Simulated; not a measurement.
# PY, PBE0: a self-consistent calculation at fixed positions

Program: an electronic-structure code (development build), plane waves with its own PAW datasets. The cell is a known structure type with other elements put in, then strained and with its atoms displaced. It was generated, and needn't be a real material.

## Input

Lengths are in Å, energies in eV and positions fractional. Keys for the starting density, mixing and convergence are left out.

```yaml
crystal:
  lattice:
    - [0.041111, 2.842376, 2.887787]
    - [2.769352, 0.074298, 2.8546]
    - [2.864408, 2.904246, -0.020759]
  atoms:
    - { symbol: P, position: [0.03351, 0.947621, 0.967867] }
    - { symbol: "Y", position: [0.522881, 0.462595, 0.511895] }
kpoints:
  mp_grid: { grid: [3, 4, 3], shift: [0, 0, 0] }
magnetization:
  spin_polarized: false
scf:
  occupations: { method: methfessel_paxton, width: 0.0149 }
hamiltonian:
  pseudopotentials: { kind: paw }
  xc: pbe0
basis:
  ecutwfc: 420
```

## Result

The hybrid ran on the mesh above. Its free energy and density were then corrected to a 6×6×5 mesh, by adding the change that a PBE run showed between the two meshes.

- Free energy: -4610.7126 eV per cell, -2305.3563 eV per atom (its zero depends on the PAW datasets)
- Valence electrons: 16
- k-points at the start of the run: 19
- Spin: not polarised

Electrons near each atom are the smooth valence density's integral over a sphere (radii in Å: P 1.39, Y 1.40). The spheres may overlap, only waves up to 11 Å⁻¹ are summed, and the values aren't ionic charges.

| Atom | Electrons |
|---|---|
| P 1 | 4.70 |
| Y 2 | 8.84 |

Long-wave Fourier components of the smooth valence density, as its integral over the cell times exp(-iG·r), in electrons:

| h k l | d, Å | Re | Im |
|---|---|---|---|
| 0 0 1 | 3.345 | -3.54 | 0.94 |
| 1 1 1 | 3.313 | -3.62 | 0.66 |
| 1 0 0 | 3.247 | -3.47 | 0.35 |
| 0 1 0 | 3.197 | -3.43 | -0.61 |
| 1 1 0 | 2.881 | 6.67 | 0.66 |
| 1 0 1 | 2.834 | 6.36 | -1.05 |
| 0 1 1 | 2.793 | 6.02 | 1.59 |
| 1 1 2 | 2.039 | 3.21 | 0.01 |
| 2 1 1 | 2.025 | 3.21 | -0.33 |
| 1 0 -1 | 2.025 | 3.17 | -0.33 |
| 0 1 -1 | 2.015 | 3.05 | 0.91 |
| 1 2 1 | 1.987 | 2.90 | 0.85 |
| 1 -1 0 | 1.943 | 2.61 | -1.07 |
| 1 1 -1 | 1.745 | -2.13 | -0.36 |

This state isn't known to be the ground state.
